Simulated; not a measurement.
# ReCs2Br6, a composed functional: a self-consistent calculation at fixed positions

Program: an electronic-structure code (development build), plane waves with its own PAW datasets. The cell is a known structure type with other elements put in, at an estimated volume. It was generated, and needn't be a real material.

## Input

Lengths are in Å, energies in eV and positions fractional. Keys for the starting density, mixing and convergence are left out.

```yaml
crystal:
  lattice:
    - [0.0, 5.192168, 5.192168]
    - [5.192168, 0.0, 5.192168]
    - [5.192168, 5.192168, 0.0]
  atoms:
    - { symbol: Re, position: [0.0, 0.0, 0.0] }
    - { symbol: Cs, position: [0.25, 0.25, 0.25] }
    - { symbol: Cs, position: [0.75, 0.75, 0.75] }
    - { symbol: Br, position: [0.76, 0.24, 0.24] }
    - { symbol: Br, position: [0.24, 0.76, 0.24] }
    - { symbol: Br, position: [0.24, 0.76, 0.76] }
    - { symbol: Br, position: [0.76, 0.24, 0.76] }
    - { symbol: Br, position: [0.24, 0.24, 0.76] }
    - { symbol: Br, position: [0.76, 0.76, 0.24] }
kpoints:
  mp_grid: { grid: [3, 3, 3], shift: [0.0, 0.0, 0.0] }
magnetization:
  spin_polarized: false
scf:
  occupations: { method: fermi_dirac }
  lower_state_search: "off"
hamiltonian:
  pseudopotentials: { kind: paw }
  xc: { exchange: { b88: 0.74, rpbe: 0.26 }, correlation: pbe }
basis:
  ecutwfc: 420
```

## Result

- Free energy: -39049.5753 eV per cell, -4338.8417 eV per atom (its zero depends on the PAW datasets)
- Energy extrapolated to zero smearing: -39049.4255 eV per cell
- Valence electrons: 75
- k-points at the start of the run: 4
- Spin: not polarised

Electrons near each atom are the smooth valence density's integral over a sphere (radii in Å: Re 1.40, Cs 1.40, Br 1.40). The spheres may overlap, only waves up to 11 Å⁻¹ are summed, and the values aren't ionic charges.

| Atom | Electrons |
|---|---|
| Re 1 | 13.58 |
| Cs 2 | 6.71 |
| Cs 3 | 6.71 |
| Br 4 | 6.15 |
| Br 5 | 6.15 |
| Br 6 | 6.15 |
| Br 7 | 6.15 |
| Br 8 | 6.15 |
| Br 9 | 6.15 |

Long-wave Fourier components of the smooth valence density, as its integral over the cell times exp(-iG·r), in electrons:

| h k l | d, Å | Re | Im |
|---|---|---|---|
| 0 0 1 | 5.995 | 14.7 | 0.00 |
| 0 1 0 | 5.995 | 14.7 | 0.00 |
| 1 0 0 | 5.995 | 14.7 | 0.00 |
| 1 1 1 | 5.995 | 14.7 | 0.00 |
| 0 1 1 | 5.192 | 10.5 | 0.00 |
| 1 0 1 | 5.192 | 10.5 | 0.00 |
| 1 1 0 | 5.192 | 10.5 | 0.00 |
| 0 1 -1 | 3.671 | 10.4 | 0.00 |
| 1 0 -1 | 3.671 | 10.4 | 0.00 |
| 1 1 2 | 3.671 | 10.4 | 0.00 |
| 1 2 1 | 3.671 | 10.4 | 0.00 |
| 1 -1 0 | 3.671 | 10.4 | 0.00 |
| 2 1 1 | 3.671 | 10.4 | 0.00 |
| 0 1 2 | 3.131 | 8.13 | 0.00 |

This state isn't known to be the ground state.
